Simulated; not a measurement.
# Cd4P6Cl2, PBE: a self-consistent calculation at fixed positions

Program: an electronic-structure code (development build), plane waves with its own PAW datasets. The cell is strained, with displaced atoms. It was generated, and needn't be a real material.

## Input

Lengths are in Å, energies in eV and positions fractional. Keys for the starting density, mixing and convergence are left out.

```yaml
crystal:
  lattice:
    - [4.000281, 4.506439, -0.081506]
    - [4.156962, -4.645418, 0.067703]
    - [1.461769, 0.098551, -7.329309]
  atoms:
    - { symbol: Cd, position: [0.162525, 0.866747, 0.992465] }
    - { symbol: Cd, position: [0.845516, 0.144958, 0.489416] }
    - { symbol: Cd, position: [0.624984, 0.336158, 0.930952] }
    - { symbol: Cd, position: [0.332438, 0.64137, 0.415439] }
    - { symbol: P, position: [0.159265, 0.053141, 0.688311] }
    - { symbol: P, position: [0.07189, 0.165339, 0.174673] }
    - { symbol: P, position: [0.0364, 0.441444, 0.954871] }
    - { symbol: P, position: [0.44375, 0.041596, 0.451773] }
    - { symbol: P, position: [0.406502, 0.299086, 0.245087] }
    - { symbol: P, position: [0.324834, 0.401265, 0.743897] }
    - { symbol: Cl, position: [0.576183, 0.879718, 0.022221] }
    - { symbol: Cl, position: [0.894505, 0.616667, 0.506118] }
kpoints:
  mp_grid: { grid: [3, 3, 3], shift: [0.0, 0.0, 0.5] }
magnetization:
  spin_polarized: false
scf:
  occupations: { method: fermi_dirac }
  lower_state_search: "off"
hamiltonian:
  pseudopotentials: { kind: paw }
  xc: pbe
basis:
  ecutwfc: 420
```

## Result

- Free energy: -39714.6035 eV per cell, -3309.5503 eV per atom (its zero depends on the PAW datasets)
- Energy extrapolated to zero smearing: -39714.6033 eV per cell
- Valence electrons: 124
- k-points at the start of the run: 14
- Spin: not polarised

Electrons near each atom are the smooth valence density's integral over a sphere (radii in Å: Cd 1.40, P 1.39, Cl 1.28). The spheres may overlap, only waves up to 11 Å⁻¹ are summed, and the values aren't ionic charges.

| Atom | Electrons |
|---|---|
| Cd 1 | 18.84 |
| Cd 2 | 18.76 |
| Cd 3 | 18.83 |
| Cd 4 | 18.70 |
| P 5 | 4.57 |
| P 6 | 4.69 |
| P 7 | 4.62 |
| P 8 | 4.75 |
| P 9 | 4.77 |
| P 10 | 4.59 |
| Cl 11 | 6.20 |
| Cl 12 | 6.17 |

Long-wave Fourier components of the smooth valence density, as its integral over the cell times exp(-iG·r), in electrons:

| h k l | d, Å | Re | Im |
|---|---|---|---|
| 0 0 1 | 7.324 | 1.11 | -2.51 |
| 0 1 0 | 6.141 | 3.76 | -7.19 |
| 1 0 0 | 5.902 | -1.89 | -9.56 |
| 0 1 1 | 5.039 | 12.6 | -1.16 |
| 1 0 1 | 5.026 | -14.9 | -2.83 |
| 1 -1 0 | 4.572 | -17.0 | -1.73 |
| 0 1 -1 | 4.431 | -4.91 | 1.36 |
| 1 0 -1 | 4.260 | 1.59 | -6.35 |
| 1 1 0 | 3.996 | 46.4 | 2.77 |
| 1 -1 1 | 3.938 | 16.5 | -40.9 |
| 1 1 1 | 3.842 | 0.04 | -5.01 |
| 1 -1 -1 | 3.822 | -13.9 | -44.2 |
| 0 0 2 | 3.662 | 51.6 | 25.2 |
| 1 0 2 | 3.376 | 8.00 | -5.43 |

This state isn't known to be the ground state.
